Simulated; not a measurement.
# Be2Cu2, a composed functional: a self-consistent calculation at fixed positions

Program: an electronic-structure code (development build), plane waves with its own PAW datasets. The cell is strained, with displaced atoms. It was generated, and needn't be a real material.

## Input

Lengths are in Å, energies in eV and positions fractional. Keys for the starting density, mixing and convergence are left out.

```yaml
crystal:
  lattice:
    - [5.277598, 0.03102, -0.025398]
    - [0.01551, 2.670202, -0.047083]
    - [-0.012699, -0.047083, 2.642779]
  atoms:
    - { symbol: Be, position: [0.995121, 0.039032, 0.053246] }
    - { symbol: Be, position: [0.484569, 0.022918, 0.970561] }
    - { symbol: Cu, position: [0.278553, 0.529552, 0.546001] }
    - { symbol: Cu, position: [0.735818, 0.448895, 0.545838] }
kpoints:
  mp_grid: { grid: [4, 7, 7], shift: [0.0, 0.5, 0.0] }
magnetization:
  spin_polarized: false
scf:
  occupations: { method: fermi_dirac }
  lower_state_search: "off"
hamiltonian:
  pseudopotentials: { kind: paw }
  xc: { exchange: { b88: 0.66, slater: 0.34 }, correlation: lyp }
basis:
  ecutwfc: 420
```

## Result

- Free energy: -13373.7717 eV per cell, -3343.4429 eV per atom (its zero depends on the PAW datasets)
- Energy extrapolated to zero smearing: -13373.7528 eV per cell
- Valence electrons: 42
- k-points at the start of the run: 99
- Spin: not polarised

Electrons near each atom are the smooth valence density's integral over a sphere (radii in Å: Be 1.31, Cu 1.40). The spheres may overlap, only waves up to 11 Å⁻¹ are summed, and the values aren't ionic charges.

| Atom | Electrons |
|---|---|
| Be 1 | 2.19 |
| Be 2 | 2.72 |
| Cu 3 | 19.23 |
| Cu 4 | 19.16 |

Long-wave Fourier components of the smooth valence density, as the integral over the cell of the density times exp(-iG·r), in electrons:

| h k l | d, Å | Re | Im |
|---|---|---|---|
| 1 0 0 | 5.277 | -4.64 | 0.12 |
| 0 1 0 | 2.669 | -25.7 | -2.02 |
| 0 0 1 | 2.642 | -25.4 | 7.77 |
| 2 0 0 | 2.639 | -25.4 | 2.53 |
| 1 1 0 | 2.393 | 9.75 | 0.17 |
| 1 0 -1 | 2.371 | 3.26 | 0.97 |
| 1 -1 0 | 2.371 | -3.08 | 0.35 |
| 1 0 1 | 2.353 | 3.22 | -1.31 |
| 0 1 -1 | 1.911 | 19.8 | 7.33 |
| 2 1 0 | 1.887 | 18.7 | -0.42 |
| 2 0 -1 | 1.875 | 20.2 | 4.06 |
| 2 -1 0 | 1.866 | 21.0 | -3.34 |
| 2 0 1 | 1.858 | 19.0 | -7.54 |
| 0 1 1 | 1.845 | 19.9 | -4.46 |

This state isn't known to be the ground state.
